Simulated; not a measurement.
# Mg3Sb2, r2SCAN: a self-consistent calculation at fixed positions

Program: an electronic-structure code (development build), plane waves with its own PAW datasets. The cell is strained, with displaced atoms. It was generated, and needn't be a real material.

## Input

Lengths are in Å, energies in eV and positions fractional. Keys for the starting density, mixing and convergence are left out.

```yaml
crystal:
  lattice:
    - [4.527739, 0.065393, 0.020455]
    - [-2.207238, 4.08895, -0.003736]
    - [0.032339, 0.011851, 7.405468]
  atoms:
    - { symbol: Mg, position: [0.322623, 0.663357, 0.642306], spin: 0.2 }
    - { symbol: Mg, position: [0.668806, 0.335956, 0.3691], spin: 0.2 }
    - { symbol: Sb, position: [0.34017, 0.678693, 0.23499], spin: 0.2 }
    - { symbol: Sb, position: [0.676056, 0.341904, 0.774565], spin: 0.2 }
    - { symbol: Mg, position: [0.000251, 0.991755, 0.993336], spin: 0.2 }
kpoints:
  mp_grid: { grid: [5, 5, 3], shift: [0.5, 0.0, 0.5] }
magnetization:
  spin_polarized: true
scf:
  occupations: { method: fermi_dirac, width: 0.0398 }
hamiltonian:
  pseudopotentials: { kind: paw }
  xc: r2scan
basis:
  ecutwfc: 500
total_charge: 1.0
```

## Result

- Free energy: -18785.8235 eV per cell, -3757.1647 eV per atom (its zero depends on the PAW datasets)
- Energy extrapolated to zero smearing: -18785.8168 eV per cell
- Valence electrons: 59
- k-points at the start of the run: 38
- Spin: collinear, with every site's spin moment under 0.01 μB

Electrons near each atom are the smooth valence density's integral over a sphere (radii in Å: Mg 1.40, Sb 1.40). The spheres may overlap, only waves up to 11 Å⁻¹ are summed, and the values aren't ionic charges.

| Atom | Electrons |
|---|---|
| Mg 1 | 8.78 |
| Mg 2 | 8.77 |
| Sb 3 | 13.09 |
| Sb 4 | 13.12 |
| Mg 5 | 8.55 |

Long-wave Fourier components of the smooth valence density, as its integral over the cell times exp(-iG·r), in electrons:

| h k l | d, Å | Re | Im |
|---|---|---|---|
| 0 0 1 | 7.405 | 0.50 | 0.71 |
| 0 1 0 | 4.120 | -11.2 | 1.10 |
| 1 0 0 | 4.015 | -10.2 | 0.36 |
| 1 -1 0 | 3.921 | -11.5 | -0.78 |
| 0 0 2 | 3.703 | -14.8 | 2.03 |
| 0 1 1 | 3.605 | 19.2 | -0.70 |
| 0 1 -1 | 3.596 | 3.55 | 1.32 |
| 1 0 1 | 3.544 | 3.53 | 1.69 |
| 1 0 -1 | 3.516 | 18.0 | -1.01 |
| 1 -1 1 | 3.474 | 18.4 | -0.30 |
| 1 -1 -1 | 3.456 | 3.92 | -0.62 |
| 0 1 2 | 2.758 | 30.4 | -1.33 |
| 0 1 -2 | 2.750 | 0.61 | -1.00 |
| 1 0 2 | 2.735 | 0.07 | 0.57 |

This state isn't known to be the ground state.
